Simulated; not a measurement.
# AgI, a composed functional: a self-consistent calculation at fixed positions

Program: an electronic-structure code (development build), plane waves with its own PAW datasets. The cell is a crystal's, with a point defect. It was generated, and needn't be a real material.

## Input

Lengths are in Å, energies in eV and positions fractional. Keys for the starting density, mixing and convergence are left out.

```yaml
crystal:
  lattice:
    - [3.72891, 0.027491, 0.045917]
    - [0.027491, 3.724552, -0.01314]
    - [0.045917, -0.01314, 3.779745]
  atoms:
    - { symbol: Ag, position: [0.002283, 0.012586, 0.992754] }
    - { symbol: I, position: [0.50612, 0.506986, 0.492898] }
kpoints:
  mp_grid: { grid: [3, 3, 3], shift: [0, 0, 0] }
magnetization:
  spin_polarized: false
scf:
  occupations: { method: fermi_dirac }
hamiltonian:
  pseudopotentials: { kind: paw }
  xc:
    exchange: pbe
    correlation: pbe
    exx: { coeff: 0.315, omega: 0.123 }
basis:
  ecutwfc: 420
```

## Result

The hybrid ran on the mesh above. Its free energy and density were then corrected to a 5×5×5 mesh, by adding the change that a PBE run showed between the two meshes.

- Free energy: -15113.5795 eV per cell, -7556.7898 eV per atom (its zero depends on the PAW datasets)
- Valence electrons: 36
- k-points at the start of the run: 14
- Spin: not polarised

Electrons near each atom are the smooth valence density's integral over a sphere (radii in Å: Ag 1.40, I 1.40). The spheres may overlap, only waves up to 11 Å⁻¹ are summed, and the values aren't ionic charges.

| Atom | Electrons |
|---|---|
| Ag 1 | 17.78 |
| I 2 | 15.14 |

Long-wave Fourier components of the smooth valence density, as its integral over the cell times exp(-iG·r), in electrons:

| h k l | d, Å | Re | Im |
|---|---|---|---|
| 0 0 1 | 3.779 | 2.43 | 0.12 |
| 1 0 0 | 3.728 | 2.46 | 0.26 |
| 0 1 0 | 3.724 | 2.42 | -0.62 |
| 1 0 1 | 2.687 | 20.8 | 0.42 |
| 0 1 -1 | 2.662 | 20.5 | -2.24 |
| 1 1 0 | 2.655 | 20.5 | -1.82 |
| 0 1 1 | 2.643 | 20.5 | -0.38 |
| 1 0 -1 | 2.622 | 20.3 | -1.42 |
| 1 -1 0 | 2.615 | 20.2 | 0.79 |
| 1 1 1 | 2.185 | 2.29 | -0.18 |
| 1 -1 1 | 2.173 | 2.24 | 0.68 |
| 1 1 -1 | 2.160 | 2.24 | -0.40 |
| 1 -1 -1 | 2.128 | 2.23 | 0.45 |
| 0 0 2 | 1.889 | 13.7 | 1.24 |

This state isn't known to be the ground state.
